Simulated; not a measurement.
# Zr6Zn12Ca2Mg2C4O12, r2SCAN: a self-consistent calculation at fixed positions

Program: an electronic-structure code (development build), plane waves with its own PAW datasets. The cell is a stack of two films. It was generated, and needn't be a real material.

## Input

Lengths are in Å, energies in eV and positions fractional. Keys for the starting density, mixing and convergence are left out.

```yaml
crystal:
  lattice:
    - [5.050563, -0.009081, -0.001046]
    - [2.533144, -4.386772, -0.01726]
    - [-0.005105, 0.094339, 24.787931]
  atoms:
    - { symbol: Zr, position: [0.251707, 0.45046, 0.035368] }
    - { symbol: Zr, position: [0.590045, 0.782792, 0.222295] }
    - { symbol: Zr, position: [0.913169, 0.115462, 0.409521] }
    - { symbol: Zr, position: [0.583537, 0.778713, 0.081438] }
    - { symbol: Zr, position: [0.919496, 0.116567, 0.26981] }
    - { symbol: Zr, position: [0.246097, 0.444812, 0.456453] }
    - { symbol: Zn, position: [0.086143, 0.284629, 0.151466] }
    - { symbol: Zn, position: [0.42606, 0.609998, 0.341059] }
    - { symbol: Zn, position: [0.757744, 0.941699, 0.527093] }
    - { symbol: Zn, position: [0.914904, 0.119629, 0.058928] }
    - { symbol: Zn, position: [0.254851, 0.441392, 0.245521] }
    - { symbol: Zn, position: [0.595695, 0.776946, 0.433344] }
    - { symbol: Zn, position: [0.585005, 0.277219, 0.151737] }
    - { symbol: Zn, position: [0.915258, 0.615662, 0.340522] }
    - { symbol: Zn, position: [0.256767, 0.946992, 0.526327] }
    - { symbol: Zn, position: [0.091249, 0.779444, 0.151608] }
    - { symbol: Zn, position: [0.421768, 0.115283, 0.339466] }
    - { symbol: Zn, position: [0.75068, 0.448705, 0.526136] }
    - { symbol: Ca, position: [0.55519, 0.660815, 0.612828] }
    - { symbol: Ca, position: [0.22632, 0.326942, 0.814558] }
    - { symbol: Mg, position: [0.891041, 0.985881, 0.715406] }
    - { symbol: Mg, position: [0.553212, 0.645533, 0.914746] }
    - { symbol: C, position: [0.55498, 0.65774, 0.760352] }
    - { symbol: C, position: [0.219537, 0.321099, 0.962628] }
    - { symbol: C, position: [0.218029, 0.325291, 0.668049] }
    - { symbol: C, position: [0.882347, 0.990295, 0.869862] }
    - { symbol: O, position: [0.272836, 0.908661, 0.762083] }
    - { symbol: O, position: [0.952545, 0.556666, 0.962707] }
    - { symbol: O, position: [0.797434, 0.692451, 0.759034] }
    - { symbol: O, position: [0.461583, 0.353329, 0.964707] }
    - { symbol: O, position: [0.592074, 0.379298, 0.760511] }
    - { symbol: O, position: [0.258016, 0.058169, 0.964105] }
    - { symbol: O, position: [0.503212, 0.087154, 0.667937] }
    - { symbol: O, position: [0.153819, 0.762925, 0.86968] }
    - { symbol: O, position: [0.984755, 0.29034, 0.668081] }
    - { symbol: O, position: [0.650585, 0.956135, 0.869555] }
    - { symbol: O, position: [0.18623, 0.59298, 0.667824] }
    - { symbol: O, position: [0.850598, 0.259, 0.869869] }
kpoints:
  mp_grid: { grid: [4, 4, 1], shift: [0.0, 0.5, 0.5] }
magnetization:
  spin_polarized: false
scf:
  occupations: { method: fermi_dirac }
  lower_state_search: "off"
hamiltonian:
  pseudopotentials: { kind: paw }
  xc: r2scan
basis:
  ecutwfc: 500
```

## Result

- Free energy: -80415.6333 eV per cell, -2116.2009 eV per atom (its zero depends on the PAW datasets)
- Energy extrapolated to zero smearing: -80415.3355 eV per cell
- Valence electrons: 344
- k-points at the start of the run: 8
- Spin: not polarised

Electrons near each atom are the smooth valence density's integral over a sphere (radii in Å: Zr 1.40, Zn 1.40, Ca 1.40, Mg 1.40, C 1.06, O 0.95). The spheres may overlap, only waves up to 11 Å⁻¹ are summed, and the values aren't ionic charges.

| Atom | Electrons |
|---|---|
| Zr 1 | 10.57 |
| Zr 2 | 9.96 |
| Zr 3 | 9.98 |
| Zr 4 | 9.96 |
| Zr 5 | 9.96 |
| Zr 6 | 9.96 |
| Zn 7 | 11.53 |
| Zn 8 | 11.52 |
| Zn 9 | 11.43 |
| Zn 10 | 11.33 |
| Zn 11 | 11.42 |
| Zn 12 | 11.45 |
| Zn 13 | 11.51 |
| Zn 14 | 11.53 |
| Zn 15 | 11.51 |
| Zn 16 | 11.51 |
| Zn 17 | 11.53 |
| Zn 18 | 11.60 |
| Ca 19 | 8.56 |
| Ca 20 | 8.39 |
| Mg 21 | 9.33 |
| Mg 22 | 9.18 |
| C 23 | 5.39 |
| C 24 | 6.38 |
| C 25 | 5.81 |
| C 26 | 6.06 |
| O 27 | 5.91 |
| O 28 | 6.02 |
| O 29 | 5.95 |
| O 30 | 6.05 |
| O 31 | 5.94 |
| O 32 | 6.02 |
| O 33 | 5.94 |
| O 34 | 6.03 |
| O 35 | 6.01 |
| O 36 | 6.03 |
| O 37 | 6.01 |
| O 38 | 6.01 |

Long-wave Fourier components of the smooth valence density, as its integral over the cell times exp(-iG·r), in electrons:

| h k l | d, Å | Re | Im |
|---|---|---|---|
| 0 0 1 | 24.787 | -2.44 | -23.9 |
| 0 0 2 | 12.394 | -3.10 | 5.15 |
| 0 0 3 | 8.262 | -8.30 | -12.0 |
| 0 0 4 | 6.197 | 0.55 | 7.10 |
| 0 0 5 | 4.957 | -28.5 | 22.4 |
| 1 1 0 | 4.383 | -3.95 | -4.19 |
| 0 1 0 | 4.382 | -6.55 | 0.33 |
| 1 0 0 | 4.369 | -5.73 | -0.29 |
| 0 1 -1 | 4.321 | -2.90 | -24.8 |
| 1 1 -1 | 4.319 | -2.42 | 8.53 |
| 1 1 1 | 4.313 | 14.3 | 17.7 |
| 0 1 1 | 4.310 | -12.7 | -10.0 |
| 1 0 1 | 4.305 | 1.65 | -15.0 |
| 1 0 -1 | 4.300 | 18.8 | -14.1 |

This state isn't known to be the ground state.
